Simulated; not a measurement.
# Tb2Ge2H, r2SCAN: a self-consistent calculation at fixed positions

Program: an electronic-structure code (development build), plane waves with its own PAW datasets. The cell is a crystal's, with a point defect. It was generated, and needn't be a real material.

## Input

Lengths are in Å, energies in eV and positions fractional. Keys for the starting density, mixing and convergence are left out.

```yaml
crystal:
  lattice:
    - [4.345489, -0.097976, 0.032443]
    - [2.294885, -5.510576, -0.078631]
    - [-0.059416, -0.139347, -8.031771]
  atoms:
    - { symbol: Tb, position: [0.121296, 0.727003, 0.742613] }
    - { symbol: Tb, position: [0.853079, 0.271326, 0.254784] }
    - { symbol: Ge, position: [0.398535, 0.179839, 0.755518] }
    - { symbol: Ge, position: [0.56464, 0.831092, 0.261449] }
    - { symbol: H, position: [0.205647, 0.644422, 0.349632] }
kpoints:
  mp_grid: { grid: [5, 4, 3], shift: [0.0, 0.5, 0.5] }
magnetization:
  spin_polarized: false
scf:
  occupations: { method: fermi_dirac }
  lower_state_search: standard
hamiltonian:
  pseudopotentials: { kind: paw }
  xc: r2scan
basis:
  ecutwfc: 500
```

## Result

- Free energy: -28522.0255 eV per cell, -5704.4051 eV per atom (its zero depends on the PAW datasets)
- Energy extrapolated to zero smearing: -28521.8046 eV per cell
- Valence electrons: 67
- k-points at the start of the run: 30
- Spin: not polarised

Electrons near each atom are the smooth valence density's integral over a sphere (radii in Å: Tb 1.40, Ge 1.40, H 0.66). The spheres may overlap, only waves up to 11 Å⁻¹ are summed, and the values aren't ionic charges.

| Atom | Electrons |
|---|---|
| Tb 1 | 16.61 |
| Tb 2 | 16.63 |
| Ge 3 | 12.60 |
| Ge 4 | 12.60 |
| H 5 | 0.51 |

Long-wave Fourier components of the smooth valence density, as its integral over the cell times exp(-iG·r), in electrons:

| h k l | d, Å | Re | Im |
|---|---|---|---|
| 0 0 1 | 8.027 | -2.38 | -0.69 |
| 0 1 0 | 5.455 | 6.39 | 0.23 |
| 0 1 1 | 4.588 | -7.40 | -2.08 |
| 0 1 -1 | 4.440 | 7.72 | -1.35 |
| 1 1 0 | 4.098 | -0.55 | 0.63 |
| 0 0 2 | 4.014 | -50.2 | 2.72 |
| 1 0 0 | 3.973 | -0.83 | -1.54 |
| 1 1 -1 | 3.653 | 30.5 | 3.03 |
| 1 1 1 | 3.647 | -31.7 | -3.01 |
| 1 0 -1 | 3.600 | -29.7 | -2.58 |
| 1 0 1 | 3.522 | 28.6 | 2.65 |
| 0 1 2 | 3.289 | -4.85 | 0.95 |
| 0 1 -2 | 3.180 | -6.22 | -0.35 |
| 1 1 -2 | 2.870 | -0.32 | 1.27 |

This state isn't known to be the ground state.
